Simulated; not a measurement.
# Tl3Pd3Gd3, PBE +U: a self-consistent calculation at fixed positions

Program: an electronic-structure code (development build), plane waves with its own PAW datasets. The cell matches entry 1523616 of the Crystallography Open Database, at 0.997 times its volume per atom.

## Input

Lengths are in Å, energies in eV and positions fractional. Keys for the starting density, mixing and convergence are left out.

```yaml
crystal:
  lattice:
    - [3.879124, 6.718836, 0.0]
    - [-3.879124, 6.718836, 0.0]
    - [0.0, 0.0, 3.8032]
  atoms:
    - { symbol: Tl, position: [0.245, 0.755, 0.0] }
    - { symbol: Tl, position: [0.755, 0.0, 0.0] }
    - { symbol: Tl, position: [0.0, 0.245, 0.0] }
    - { symbol: Pd, position: [0.0, 0.0, 0.5] }
    - { symbol: Pd, position: [0.3333, 0.3334, 0.0] }
    - { symbol: Pd, position: [0.6667, 0.6666, 0.0] }
    - { symbol: Gd, position: [0.585, 0.415, 0.5] }
    - { symbol: Gd, position: [0.415, 0.0, 0.5] }
    - { symbol: Gd, position: [0.0, 0.585, 0.5] }
kpoints:
  mp_grid: { grid: [3, 3, 5], shift: [0.0, 0.0, 0.0] }
magnetization:
  spin_polarized: true
  magnetic_field: -70.84
scf:
  occupations: { method: fermi_dirac }
hamiltonian:
  pseudopotentials: { kind: paw }
  xc: pbe
  hubbard:
    projectors: all-electron-ortho-atomic
    sites:
      - { species: Gd, l: f, u_eff: 6.0 }
      - { species: Pd, l: d, u_eff: 2.95 }
basis:
  ecutwfc: 420
```

## Result

- Free energy: -83249.9750 eV per cell, -9249.9972 eV per atom (its zero depends on the PAW datasets)
- Energy extrapolated to zero smearing: -83249.8926 eV per cell
- Valence electrons: 147
- k-points at the start of the run: 23 (the crystal's symmetry wasn't imposed)
- Spin: collinear
- Total spin moment of the cell: about -22.3 μB

Electrons near each atom are the smooth valence density's integral over a sphere (radii in Å: Tl 1.40, Pd 1.40, Gd 1.40). The spheres may overlap, only waves up to 11 Å⁻¹ are summed, and the values aren't ionic charges. The spin moments are the program's own, from other spheres that don't overlap.

| Atom | Electrons | Spin moment, μB |
|---|---|---|
| Tl 1 | 11.47 | -0.01 |
| Tl 2 | 11.47 | -0.01 |
| Tl 3 | 11.47 | -0.01 |
| Pd 4 | 17.60 | -0.01 |
| Pd 5 | 17.41 | 0.00 |
| Pd 6 | 17.41 | 0.00 |
| Gd 7 | 15.65 | -7.13 |
| Gd 8 | 15.65 | -7.14 |
| Gd 9 | 15.65 | -7.13 |

Long-wave Fourier components of the smooth valence density, as its integral over the cell times exp(-iG·r), in electrons:

| h k l | d, Å | Re | Im |
|---|---|---|---|
| 0 1 0 | 6.719 | 0.63 | 0.00 |
| 1 0 0 | 6.719 | 0.65 | 0.00 |
| 1 1 0 | 6.719 | 0.65 | 0.00 |
| 1 -1 0 | 3.879 | 17.8 | -6.75 |
| 1 2 0 | 3.879 | 17.8 | -6.75 |
| 2 1 0 | 3.879 | 17.8 | 6.75 |
| 0 0 1 | 3.803 | 2.47 | 0.00 |
| 0 2 0 | 3.359 | 14.5 | 0.00 |
| 2 0 0 | 3.359 | 14.5 | 0.00 |
| 2 2 0 | 3.359 | 14.5 | 0.00 |
| 0 1 1 | 3.310 | -9.07 | 0.00 |
| 0 1 -1 | 3.310 | -9.07 | 0.00 |
| 1 0 1 | 3.310 | -9.06 | 0.00 |
| 1 0 -1 | 3.310 | -9.06 | 0.00 |

This state isn't known to be the ground state.
